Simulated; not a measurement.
# Ge2O8Cr2Ca4, r2SCAN: a self-consistent calculation at fixed positions

Program: an electronic-structure code (development build), plane waves with its own PAW datasets. The cell is a known structure type with other elements put in, at an estimated volume. It was generated, and needn't be a real material.

## Input

Lengths are in Å, energies in eV and positions fractional. Keys for the starting density, mixing and convergence are left out.

```yaml
crystal:
  lattice:
    - [7.057329, 0.0, 0.0]
    - [0.0, 5.813793, 0.0]
    - [0.0, 0.0, 5.452424]
  atoms:
    - { symbol: Ge, position: [0.5, 0.187, 0.001] }
    - { symbol: Ge, position: [0.0, 0.813, 0.501] }
    - { symbol: O, position: [0.5, 0.194, 0.38] }
    - { symbol: O, position: [0.0, 0.806, 0.88] }
    - { symbol: O, position: [0.286, 0.34, 0.893] }
    - { symbol: O, position: [0.214, 0.66, 0.393] }
    - { symbol: O, position: [0.714, 0.34, 0.893] }
    - { symbol: O, position: [0.786, 0.66, 0.393] }
    - { symbol: Cr, position: [0.0, 0.179, 0.0] }
    - { symbol: Cr, position: [0.5, 0.821, 0.5] }
    - { symbol: Ca, position: [0.259, 0.333, 0.51] }
    - { symbol: Ca, position: [0.241, 0.667, 0.01] }
    - { symbol: Ca, position: [0.741, 0.333, 0.51] }
    - { symbol: Ca, position: [0.759, 0.667, 0.01] }
    - { symbol: O, position: [0.0, 0.16, 0.441] }
    - { symbol: O, position: [0.5, 0.84, 0.941] }
kpoints:
  mp_grid: { grid: [3, 3, 4], shift: [0.5, 0.5, 0.5] }
magnetization:
  spin_polarized: false
scf:
  occupations: { method: fermi_dirac }
  lower_state_search: "off"
hamiltonian:
  pseudopotentials: { kind: paw }
  xc: r2scan
basis:
  ecutwfc: 500
```

## Result

- Free energy: -27205.5068 eV per cell, -1700.3442 eV per atom (its zero depends on the PAW datasets)
- Energy extrapolated to zero smearing: -27205.2828 eV per cell
- Valence electrons: 144
- k-points at the start of the run: 8
- Spin: not polarised

Electrons near each atom are the smooth valence density's integral over a sphere (radii in Å: Ge 1.40, O 0.95, Cr 1.40, Ca 1.40). The spheres may overlap, only waves up to 11 Å⁻¹ are summed, and the values aren't ionic charges.

| Atom | Electrons |
|---|---|
| Ge 1 | 13.59 |
| Ge 2 | 13.59 |
| O 3 | 5.76 |
| O 4 | 5.76 |
| O 5 | 5.80 |
| O 6 | 5.80 |
| O 7 | 5.80 |
| O 8 | 5.80 |
| Cr 9 | 12.90 |
| Cr 10 | 12.90 |
| Ca 11 | 9.24 |
| Ca 12 | 9.24 |
| Ca 13 | 9.24 |
| Ca 14 | 9.24 |
| O 15 | 5.68 |
| O 16 | 5.68 |

Long-wave Fourier components of the smooth valence density, as its integral over the cell times exp(-iG·r), in electrons:

| h k l | d, Å | Re | Im |
|---|---|---|---|
| 0 1 0 | 5.814 | 1.50 | 0.00 |
| 1 1 0 | 4.487 | 0.00 | 6.91 |
| 1 -1 0 | 4.487 | 0.00 | -6.91 |
| 1 0 1 | 4.315 | -4.18 | 0.48 |
| 1 0 -1 | 4.315 | -4.18 | -0.48 |
| 0 1 1 | 3.977 | 2.41 | -14.0 |
| 0 1 -1 | 3.977 | -2.41 | -14.0 |
| 2 0 0 | 3.529 | 17.7 | 0.00 |
| 1 1 1 | 3.465 | -0.45 | 1.96 |
| 1 1 -1 | 3.465 | -0.45 | -1.96 |
| 1 -1 1 | 3.465 | -0.45 | 1.96 |
| 1 -1 -1 | 3.465 | -0.45 | -1.96 |
| 2 1 0 | 3.017 | 43.9 | 0.00 |
| 2 -1 0 | 3.017 | 43.9 | 0.00 |

This state isn't known to be the ground state.
